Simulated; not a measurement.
# NiSe2, PBE0 with spin-orbit coupling: a self-consistent calculation at fixed positions

Program: an electronic-structure code (development build), plane waves with its own PAW datasets. The cell is a known structure type with other elements put in, at an estimated volume. It was generated, and needn't be a real material.

## Input

Lengths are in Å, energies in eV and positions fractional. Keys for the starting density, mixing and convergence are left out.

```yaml
crystal:
  lattice:
    - [1.67965, 2.909238, 0.0]
    - [-1.67965, 2.909238, 0.0]
    - [0.0, 0.0, 5.641248]
  atoms:
    - { symbol: Ni, position: [0.0, 0.0, 0.0], spin: 2, spin_axis: [0.0, 0.0, 1.0] }
    - { symbol: Se, position: [0.33333, 0.33334, 0.25] }
    - { symbol: Se, position: [0.66667, 0.66666, 0.75] }
kpoints:
  mp_grid: { grid: [6, 6, 3], shift: [0, 0, 0] }
magnetization:
  noncollinear: true
  spin_orbit: true
scf:
  occupations: { method: fermi_dirac }
hamiltonian:
  pseudopotentials: { kind: paw_fr }
  xc: pbe0
basis:
  ecutwfc: 420
```

## Result

- Free energy: -16777.5252 eV per cell, -5592.5084 eV per atom (its zero depends on the PAW datasets)
- Energy extrapolated to zero smearing: -16777.5184 eV per cell
- Valence electrons: 50
- k-points at the start of the run: 17
- Spin: spinor wavefunctions
- Total spin moment of the cell: about (0.0, 0.0, 0.1) μB

Electrons near each atom are the smooth valence density's integral over a sphere (radii in Å: Ni 1.38, Se 1.40). The spheres may overlap, only waves up to 11 Å⁻¹ are summed, and the values aren't ionic charges. The spin moments are the program's own, under a smooth weight round each atom that overlaps its neighbours', so an atom can show some of a neighbour's spin and they needn't add up to the total.

| Atom | Electrons | Spin moment (x, y, z), μB |
|---|---|---|
| Ni 1 | 17.93 | 0.00, 0.00, 0.67 |
| Se 2 | 14.97 | 0.00, 0.00, -0.19 |
| Se 3 | 14.97 | 0.00, 0.00, -0.19 |

Long-wave Fourier components of the smooth valence density, as the integral over the cell of the density times exp(-iG·r), in electrons:

| h k l | d, Å | Re | Im |
|---|---|---|---|
| 0 0 1 | 5.641 | 16.4 | 0.00 |
| 0 1 0 | 2.909 | 2.75 | 0.00 |
| 1 0 0 | 2.909 | 2.75 | 0.00 |
| 1 1 0 | 2.909 | 2.75 | 0.00 |
| 0 0 2 | 2.821 | -7.59 | 0.00 |
| 0 1 1 | 2.586 | -4.38 | 0.00 |
| 0 1 -1 | 2.586 | 29.4 | 0.00 |
| 1 0 1 | 2.586 | -4.38 | 0.00 |
| 1 0 -1 | 2.586 | 29.4 | 0.00 |
| 1 1 1 | 2.586 | 29.4 | 0.00 |
| 1 1 -1 | 2.586 | -4.38 | 0.00 |
| 0 1 2 | 2.025 | 18.4 | 0.00 |
| 0 1 -2 | 2.025 | 18.3 | 0.00 |
| 1 0 2 | 2.025 | 18.4 | 0.00 |

This state isn't known to be the ground state.
